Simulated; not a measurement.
# Mn2O6Ni2, r2SCAN: a self-consistent calculation at fixed positions

Program: an electronic-structure code (development build), plane waves with its own PAW datasets. The cell is a known structure type with other elements put in, at an estimated volume. It was generated, and needn't be a real material.

## Input

Lengths are in Å, energies in eV and positions fractional. Keys for the starting density, mixing and convergence are left out.

```yaml
crystal:
  lattice:
    - [4.95657857, 0.0, 0.0]
    - [-2.47828878, 4.29252445, 0.0]
    - [0.0, 0.0, 4.1835819]
  atoms:
    - { symbol: Mn, position: [0.3333, 0.6667, 0.75] }
    - { symbol: Mn, position: [0.6666, 0.3333, 0.25] }
    - { symbol: O, position: [0.158, 0.316, 0.25] }
    - { symbol: O, position: [0.842, 0.158, 0.75] }
    - { symbol: O, position: [0.684, 0.842, 0.25] }
    - { symbol: O, position: [0.842, 0.684, 0.75] }
    - { symbol: O, position: [0.158, 0.842, 0.25] }
    - { symbol: O, position: [0.316, 0.158, 0.75] }
    - { symbol: Ni, position: [0.0, 0.0, 0.0] }
    - { symbol: Ni, position: [0.0, 0.0, 0.5] }
kpoints:
  mp_grid: { grid: [4, 4, 4], shift: [0.0, 0.0, 0.0] }
magnetization:
  spin_polarized: false
scf:
  occupations: { method: tetrahedron }
  lower_state_search: "off"
hamiltonian:
  pseudopotentials: { kind: paw }
  xc: r2scan
basis:
  ecutwfc: 500
```

## Result

- Free energy: -22890.8852 eV per cell, -2289.0885 eV per atom (its zero depends on the PAW datasets)
- Valence electrons: 102
- k-points at the start of the run: 21
- Spin: not polarised

Electrons near each atom are the smooth valence density's integral over a sphere (radii in Å: Mn 1.40, O 0.95, Ni 1.38). The spheres may overlap, only waves up to 11 Å⁻¹ are summed, and the values aren't ionic charges.

| Atom | Electrons |
|---|---|
| Mn 1 | 13.72 |
| Mn 2 | 13.72 |
| O 3 | 5.85 |
| O 4 | 5.85 |
| O 5 | 5.85 |
| O 6 | 5.85 |
| O 7 | 5.85 |
| O 8 | 5.85 |
| Ni 9 | 22.13 |
| Ni 10 | 22.13 |

Long-wave Fourier components of the smooth valence density, as its integral over the cell times exp(-iG·r), in electrons:

| h k l | d, Å | Re | Im |
|---|---|---|---|
| 0 1 0 | 4.293 | 25.6 | 0.00 |
| 1 0 0 | 4.293 | 25.6 | 0.00 |
| 1 -1 0 | 4.293 | 25.6 | 0.00 |
| 0 1 1 | 2.996 | -11.0 | 0.00 |
| 0 1 -1 | 2.996 | 11.0 | 0.00 |
| 1 0 1 | 2.996 | 11.0 | 0.01 |
| 1 0 -1 | 2.996 | -11.0 | -0.01 |
| 1 -1 1 | 2.996 | -11.0 | -0.01 |
| 1 -1 -1 | 2.996 | 11.0 | 0.01 |
| 1 1 0 | 2.478 | 34.8 | 0.01 |
| 1 -2 0 | 2.478 | 34.8 | 0.01 |
| 2 -1 0 | 2.478 | 34.9 | 0.01 |
| 0 2 0 | 2.146 | 4.14 | 0.00 |
| 2 0 0 | 2.146 | 4.20 | -0.01 |

This state isn't known to be the ground state.
